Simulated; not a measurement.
# Ca2B4, a composed functional: a self-consistent calculation at fixed positions

Program: an electronic-structure code (development build), plane waves with its own PAW datasets. The cell is a known structure type with other elements put in, at an estimated volume. It was generated, and needn't be a real material.

## Input

Lengths are in Å, energies in eV and positions fractional. Keys for the starting density, mixing and convergence are left out.

```yaml
crystal:
  lattice:
    - [0.0, 3.510072, 0.0]
    - [3.510072, 0.0, 0.0]
    - [1.755036, 1.755036, -6.075976]
  atoms:
    - { symbol: Ca, position: [0.0, 0.0, 0.0] }
    - { symbol: Ca, position: [0.75, 0.25, 0.5] }
    - { symbol: B, position: [0.417, 0.417, 0.166] }
    - { symbol: B, position: [0.167, 0.667, 0.666] }
    - { symbol: B, position: [0.333, 0.833, 0.334] }
    - { symbol: B, position: [0.583, 0.583, 0.834] }
kpoints:
  mp_grid: { grid: [4, 4, 2], shift: [0, 0, 0] }
magnetization:
  spin_polarized: false
scf:
  occupations: { method: fermi_dirac }
hamiltonian:
  pseudopotentials: { kind: paw }
  xc:
    exchange: pbe
    correlation: pbe
    exx: { coeff: 0.131, omega: 0.21 }
basis:
  ecutwfc: 420
```

## Result

The hybrid ran on the mesh above. Its free energy and density were then corrected to a 5×5×3 mesh, by adding the change that a PBE run showed between the two meshes.

- Free energy: -4257.1676 eV per cell, -709.5279 eV per atom (its zero depends on the PAW datasets)
- Valence electrons: 32
- k-points at the start of the run: 14
- Spin: not polarised

Electrons near each atom are the smooth valence density's integral over a sphere (radii in Å: Ca 1.40, B 1.15). The spheres may overlap, only waves up to 11 Å⁻¹ are summed, and the values aren't ionic charges.

| Atom | Electrons |
|---|---|
| Ca 1 | 8.76 |
| Ca 2 | 8.76 |
| B 3 | 2.68 |
| B 4 | 2.68 |
| B 5 | 2.68 |
| B 6 | 2.68 |

Long-wave Fourier components of the smooth valence density, as its integral over the cell times exp(-iG·r), in electrons:

| h k l | d, Å | Re | Im |
|---|---|---|---|
| 0 1 0 | 3.372 | 3.40 | -3.40 |
| 0 1 1 | 3.372 | 3.40 | 3.40 |
| 1 0 0 | 3.372 | 3.40 | 3.40 |
| 1 0 1 | 3.372 | 3.40 | -3.40 |
| 0 0 2 | 3.038 | 8.56 | 0.00 |
| 0 1 2 | 2.653 | 5.06 | -5.06 |
| 0 1 -1 | 2.653 | 5.06 | 5.06 |
| 1 0 2 | 2.653 | 5.06 | 5.06 |
| 1 0 -1 | 2.653 | 5.06 | -5.06 |
| 1 1 0 | 2.298 | 10.2 | 0.00 |
| 1 1 2 | 2.298 | 10.2 | 0.00 |
| 1 -1 1 | 2.298 | 10.2 | 0.00 |
| 1 -1 -1 | 2.298 | 10.2 | 0.00 |
| 0 1 3 | 1.998 | 4.26 | 4.26 |

This state isn't known to be the ground state.
